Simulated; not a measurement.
# Si2La2Pd2, PBE +U with spin-orbit coupling: a self-consistent calculation at fixed positions

Program: an electronic-structure code (development build), plane waves with its own PAW datasets. The cell is a known structure type with other elements put in, at an estimated volume. It was generated, and needn't be a real material.

## Input

Lengths are in Å, energies in eV and positions fractional. Keys for the starting density, mixing and convergence are left out.

```yaml
crystal:
  lattice:
    - [4.28384486, 0.0, 0.0]
    - [0.0, 4.28384486, 0.0]
    - [0.0, 0.0, 7.20043965]
  atoms:
    - { symbol: Si, position: [0.25, 0.25, 0.175] }
    - { symbol: Si, position: [0.75, 0.75, 0.825] }
    - { symbol: La, position: [0.25, 0.25, 0.679] }
    - { symbol: La, position: [0.75, 0.75, 0.321] }
    - { symbol: Pd, position: [0.75, 0.25, 0.0], spin: 1, spin_axis: [0.0, 0.0, 1.0] }
    - { symbol: Pd, position: [0.25, 0.75, 0.0], spin: 1, spin_axis: [0.0, 0.0, 1.0] }
kpoints:
  mp_grid: { grid: [4, 4, 3], shift: [0.0, 0.0, 0.0] }
magnetization:
  noncollinear: true
  spin_orbit: true
scf:
  occupations: { method: fermi_dirac, width: 0.0147 }
hamiltonian:
  pseudopotentials: { kind: paw_fr }
  xc: pbe
  hubbard:
    projectors: all-electron-ortho-atomic
    sites: [{ species: Pd, l: d, u: 2.66, j: 0.47 }]
basis:
  ecutwfc: 420
```

## Result

- Free energy: -27735.4432 eV per cell, -4622.5739 eV per atom (its zero depends on the PAW datasets)
- Energy extrapolated to zero smearing: -27735.4414 eV per cell
- Valence electrons: 66
- k-points at the start of the run: 12
- Spin: spinor wavefunctions, with every site's spin moment under 0.01 μB

Electrons near each atom are the smooth valence density's integral over a sphere (radii in Å: Si 1.40, La 1.40, Pd 1.40). The spheres may overlap, only waves up to 11 Å⁻¹ are summed, and the values aren't ionic charges.

| Atom | Electrons |
|---|---|
| Si 1 | 3.48 |
| Si 2 | 3.48 |
| La 3 | 8.22 |
| La 4 | 8.22 |
| Pd 5 | 17.60 |
| Pd 6 | 17.60 |

Eigenvalues of the Hubbard occupation matrices (spin and orbital together):

- Pd 5 4d: 0.91 0.91 0.92 0.92 0.92 0.92 0.94 0.94 0.96 0.96
- Pd 6 4d: 0.91 0.91 0.92 0.92 0.92 0.92 0.94 0.94 0.96 0.96

Long-wave Fourier components of the smooth valence density, as the integral over the cell of the density times exp(-iG·r), in electrons:

| h k l | d, Å | Re | Im |
|---|---|---|---|
| 0 0 1 | 7.200 | 28.5 | 0.00 |
| 0 1 1 | 3.682 | 6.61 | 0.00 |
| 0 1 -1 | 3.682 | -6.61 | 0.00 |
| 1 0 1 | 3.682 | 6.61 | 0.00 |
| 1 0 -1 | 3.682 | -6.61 | 0.00 |
| 0 0 2 | 3.600 | 17.5 | 0.00 |
| 1 1 0 | 3.029 | 13.3 | 0.00 |
| 1 -1 0 | 3.029 | -13.3 | 0.00 |
| 1 1 1 | 2.792 | 24.3 | 0.00 |
| 1 1 -1 | 2.792 | 24.3 | 0.00 |
| 1 -1 1 | 2.792 | -24.3 | 0.00 |
| 1 -1 -1 | 2.792 | -24.3 | 0.00 |
| 0 1 2 | 2.756 | -6.46 | 0.00 |
| 0 1 -2 | 2.756 | 6.46 | 0.00 |

This state isn't known to be the ground state.
